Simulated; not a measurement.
# Ag2S4Fe2, a composed functional: a self-consistent calculation at fixed positions

Program: an electronic-structure code (development build), plane waves with its own PAW datasets. The cell is strained, with displaced atoms. It was generated, and needn't be a real material.

## Input

Lengths are in Å, energies in eV and positions fractional. Keys for the starting density, mixing and convergence are left out.

```yaml
crystal:
  lattice:
    - [-0.001417, 5.619238, 0.014856]
    - [5.69032, -0.001417, -0.000803]
    - [2.845182, 2.795393, -5.130959]
  atoms:
    - { symbol: Ag, position: [0.005454, 0.018148, 0.994294] }
    - { symbol: Ag, position: [0.758773, 0.241783, 0.53239] }
    - { symbol: S, position: [0.366761, 0.445495, 0.771605] }
    - { symbol: S, position: [0.619324, 0.130521, 0.195583] }
    - { symbol: S, position: [0.835508, 0.851337, 0.760197] }
    - { symbol: S, position: [0.166028, 0.559123, 0.315826] }
    - { symbol: Fe, position: [0.471044, 0.517815, 0.969006] }
    - { symbol: Fe, position: [0.227082, 0.716375, 0.534282] }
kpoints:
  mp_grid: { grid: [4, 4, 4], shift: [0.5, 0.0, 0.0] }
magnetization:
  spin_polarized: false
scf:
  occupations: { method: gaussian, width: 0.0264 }
  lower_state_search: "off"
hamiltonian:
  pseudopotentials: { kind: paw }
  xc:
    exchange: { pbe: { weight: 1.0, kappa: 1.064, mu: 0.2283 } }
    correlation: pbe
basis:
  ecutwfc: 420
```

## Result

- Free energy: -27795.9957 eV per cell, -3474.4995 eV per atom (its zero depends on the PAW datasets)
- Energy extrapolated to zero smearing: -27795.9938 eV per cell
- Valence electrons: 94
- k-points at the start of the run: 32
- Spin: not polarised

Electrons near each atom are the smooth valence density's integral over a sphere (radii in Å: Ag 1.40, S 1.32, Fe 1.40). The spheres may overlap, only waves up to 11 Å⁻¹ are summed, and the values aren't ionic charges.

| Atom | Electrons |
|---|---|
| Ag 1 | 18.08 |
| Ag 2 | 18.18 |
| S 3 | 6.17 |
| S 4 | 5.30 |
| S 5 | 5.50 |
| S 6 | 5.50 |
| Fe 7 | 16.42 |
| Fe 8 | 15.89 |

Long-wave Fourier components of the smooth valence density, as its integral over the cell times exp(-iG·r), in electrons:

| h k l | d, Å | Re | Im |
|---|---|---|---|
| 0 0 1 | 5.138 | 1.01 | 10.1 |
| 0 1 1 | 4.979 | 3.14 | -2.73 |
| 0 1 0 | 4.977 | -2.55 | -2.32 |
| 1 0 0 | 4.941 | 3.56 | -0.97 |
| 1 0 1 | 4.919 | -3.44 | -4.02 |
| 1 -1 0 | 3.999 | -0.14 | 11.7 |
| 1 1 1 | 3.997 | 0.31 | 3.97 |
| 1 -1 -1 | 3.162 | 50.0 | -5.89 |
| 1 1 0 | 3.160 | 48.2 | 13.8 |
| 1 -1 1 | 3.150 | 47.2 | 9.08 |
| 1 1 2 | 3.150 | 46.0 | -11.1 |
| 0 1 2 | 2.935 | -1.02 | -7.96 |
| 0 1 -1 | 2.934 | 6.42 | 2.76 |
| 1 0 -1 | 2.932 | -1.57 | -1.29 |

This state isn't known to be the ground state.
